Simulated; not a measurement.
# Ni5Ce, r2SCAN: a self-consistent calculation at fixed positions

Program: an electronic-structure code (development build), plane waves with its own PAW datasets. The cell is a known structure type with other elements put in, then strained and with its atoms displaced. It was generated, and needn't be a real material.

## Input

Lengths are in Å, energies in eV and positions fractional. Keys for the starting density, mixing and convergence are left out.

```yaml
crystal:
  lattice:
    - [4.814093, 0.017516, -0.020625]
    - [-2.391878, 4.179122, 0.010234]
    - [-0.016927, -7.5e-05, 3.980471]
  atoms:
    - { symbol: Ni, position: [0.52316, 0.049849, 0.547784] }
    - { symbol: Ni, position: [0.537725, 0.490645, 0.481811] }
    - { symbol: Ni, position: [0.981733, 0.431185, 0.492779] }
    - { symbol: Ce, position: [0.979257, 0.966515, 0.978999] }
    - { symbol: Ni, position: [0.301556, 0.654949, 0.935012] }
    - { symbol: Ni, position: [0.642152, 0.280628, 0.012555] }
kpoints:
  mp_grid: { grid: [4, 4, 5], shift: [0.5, 0.0, 0.0] }
magnetization:
  spin_polarized: false
scf:
  occupations: { method: fermi_dirac, width: 0.1007 }
  lower_state_search: standard
hamiltonian:
  pseudopotentials: { kind: paw }
  xc: r2scan
basis:
  ecutwfc: 500
```

## Result

- Free energy: -35816.0403 eV per cell, -5969.3401 eV per atom (its zero depends on the PAW datasets)
- Energy extrapolated to zero smearing: -35815.9247 eV per cell
- Valence electrons: 102
- k-points at the start of the run: 40
- Spin: not polarised

Electrons near each atom are the smooth valence density's integral over a sphere (radii in Å: Ni 1.38, Ce 1.40). The spheres may overlap, only waves up to 11 Å⁻¹ are summed, and the values aren't ionic charges.

| Atom | Electrons |
|---|---|
| Ni 1 | 18.56 |
| Ni 2 | 18.10 |
| Ni 3 | 18.23 |
| Ce 4 | 9.43 |
| Ni 5 | 17.96 |
| Ni 6 | 18.31 |

Long-wave Fourier components of the smooth valence density, as its integral over the cell times exp(-iG·r), in electrons:

| h k l | d, Å | Re | Im |
|---|---|---|---|
| 0 1 0 | 4.188 | -19.5 | -13.1 |
| 1 0 0 | 4.187 | -22.6 | 5.97 |
| 1 -1 0 | 4.161 | -27.5 | -2.31 |
| 0 0 1 | 3.980 | -9.03 | 7.84 |
| 1 0 -1 | 2.896 | -1.47 | -3.72 |
| 1 -1 -1 | 2.887 | 5.31 | 7.86 |
| 0 1 1 | 2.885 | 3.23 | 11.9 |
| 0 1 -1 | 2.885 | 12.6 | 4.66 |
| 1 0 1 | 2.874 | 9.78 | -10.7 |
| 1 -1 1 | 2.866 | -3.92 | -5.68 |
| 1 1 0 | 2.423 | 15.7 | 6.76 |
| 1 -2 0 | 2.408 | 12.0 | -15.6 |
| 2 -1 0 | 2.407 | 16.0 | 12.5 |
| 0 2 0 | 2.094 | 14.1 | -2.19 |

This state isn't known to be the ground state.
